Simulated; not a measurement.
# NiCa2O3, PBE: a self-consistent calculation at fixed positions

Program: an electronic-structure code (development build), plane waves with its own PAW datasets. The cell is a known structure type with other elements put in, then strained and with its atoms displaced. It was generated, and needn't be a real material.

## Input

Lengths are in Å, energies in eV and positions fractional. Keys for the starting density, mixing and convergence are left out.

```yaml
crystal:
  lattice:
    - [-0.001331, 3.869048, -0.000752]
    - [3.432062, -0.001181, 0.004093]
    - [1.707929, 1.935146, -6.255139]
  atoms:
    - { symbol: Ni, position: [0.495959, 0.994889, 0.010397] }
    - { symbol: Ca, position: [0.144162, 0.648037, 0.7012] }
    - { symbol: Ca, position: [0.858352, 0.343805, 0.295335] }
    - { symbol: O, position: [0.35951, 0.837694, 0.320246] }
    - { symbol: O, position: [0.663094, 0.149674, 0.68426] }
    - { symbol: O, position: [0.008731, 0.993359, 0.005971] }
kpoints:
  mp_grid: { grid: [5, 5, 3], shift: [0.0, 0.5, 0.0] }
magnetization:
  spin_polarized: true
  magnetic_field: -2.41
scf:
  occupations: { method: fermi_dirac }
hamiltonian:
  pseudopotentials: { kind: paw }
  xc: pbe
basis:
  ecutwfc: 420
```

## Result

- Free energy: -11181.4560 eV per cell, -1863.5760 eV per atom (its zero depends on the PAW datasets)
- Energy extrapolated to zero smearing: -11181.4214 eV per cell
- Valence electrons: 56
- k-points at the start of the run: 38
- Spin: collinear
- Total spin moment of the cell: about -0.3 μB

Electrons near each atom are the smooth valence density's integral over a sphere (radii in Å: Ni 1.38, Ca 1.40, O 0.95). The spheres may overlap, only waves up to 11 Å⁻¹ are summed, and the values aren't ionic charges. The spin moments are the program's own, from other spheres that don't overlap.

| Atom | Electrons | Spin moment, μB |
|---|---|---|
| Ni 1 | 17.98 | -0.29 |
| Ca 2 | 8.47 | 0.00 |
| Ca 3 | 8.50 | 0.00 |
| O 4 | 5.62 | 0.00 |
| O 5 | 5.59 | 0.00 |
| O 6 | 5.66 | -0.03 |

Long-wave Fourier components of the smooth valence density, as its integral over the cell times exp(-iG·r), in electrons:

| h k l | d, Å | Re | Im |
|---|---|---|---|
| 0 0 1 | 6.257 | 12.7 | -1.28 |
| 1 0 1 | 3.697 | -7.32 | 0.57 |
| 1 0 0 | 3.696 | -7.35 | -0.29 |
| 0 1 0 | 3.312 | 17.1 | 0.68 |
| 0 1 1 | 3.308 | 16.4 | -0.59 |
| 0 0 2 | 3.128 | 2.42 | -2.19 |
| 1 0 2 | 2.837 | -10.4 | -0.19 |
| 1 0 -1 | 2.836 | -10.2 | -1.58 |
| 0 1 -1 | 2.653 | 18.1 | 1.26 |
| 0 1 2 | 2.647 | 17.9 | -1.03 |
| 1 -1 0 | 2.568 | -26.2 | 0.91 |
| 1 1 1 | 2.567 | -26.2 | -0.02 |
| 1 -1 1 | 2.378 | -1.76 | -0.11 |
| 1 1 0 | 2.376 | -2.93 | -0.78 |

This state isn't known to be the ground state.
